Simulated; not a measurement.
# PbPr3, PBE: a self-consistent calculation at fixed positions

Program: an electronic-structure code (development build), plane waves with its own PAW datasets. The cell matches entry 1522502 of the Crystallography Open Database, at 1.018 times its volume per atom.

## Input

Lengths are in Å, energies in eV and positions fractional. Keys for the starting density, mixing and convergence are left out.

```yaml
crystal:
  lattice:
    - [4.978187, 0.0, 0.0]
    - [0.0, 4.978187, 0.0]
    - [0.0, 0.0, 4.978187]
  atoms:
    - { symbol: Pb, position: [0.0, 0.0, 0.0] }
    - { symbol: Pr, position: [0.0, 0.5, 0.5] }
    - { symbol: Pr, position: [0.5, 0.0, 0.5] }
    - { symbol: Pr, position: [0.5, 0.5, 0.0] }
kpoints:
  mp_grid: { grid: [4, 4, 4], shift: [0.0, 0.0, 0.0] }
magnetization:
  spin_polarized: false
scf:
  occupations: { method: fermi_dirac }
  lower_state_search: "off"
hamiltonian:
  pseudopotentials: { kind: paw }
  xc: pbe
basis:
  ecutwfc: 420
```

## Result

- Free energy: -32709.9867 eV per cell, -8177.4967 eV per atom (its zero depends on the PAW datasets)
- Energy extrapolated to zero smearing: -32709.4125 eV per cell
- Valence electrons: 53
- k-points at the start of the run: 10
- Spin: not polarised

Electrons near each atom are the smooth valence density's integral over a sphere (radii in Å: Pb 1.40, Pr 1.40). The spheres may overlap, only waves up to 11 Å⁻¹ are summed, and the values aren't ionic charges.

| Atom | Electrons |
|---|---|
| Pb 1 | 12.12 |
| Pr 2 | 10.49 |
| Pr 3 | 10.49 |
| Pr 4 | 10.49 |

Long-wave Fourier components of the smooth valence density, as its integral over the cell times exp(-iG·r), in electrons:

| h k l | d, Å | Re | Im |
|---|---|---|---|
| 0 0 1 | 4.978 | 1.66 | 0.00 |
| 0 1 0 | 4.978 | 1.66 | 0.00 |
| 1 0 0 | 4.978 | 1.66 | 0.00 |
| 0 1 1 | 3.520 | 1.98 | 0.00 |
| 0 1 -1 | 3.520 | 1.98 | 0.00 |
| 1 0 1 | 3.520 | 1.98 | 0.00 |
| 1 0 -1 | 3.520 | 1.98 | 0.00 |
| 1 1 0 | 3.520 | 1.98 | 0.00 |
| 1 -1 0 | 3.520 | 1.98 | 0.00 |
| 1 1 1 | 2.874 | 22.8 | 0.00 |
| 1 1 -1 | 2.874 | 22.8 | 0.00 |
| 1 -1 1 | 2.874 | 22.8 | 0.00 |
| 1 -1 -1 | 2.874 | 22.8 | 0.00 |
| 0 0 2 | 2.489 | 18.2 | 0.00 |

This state isn't known to be the ground state.
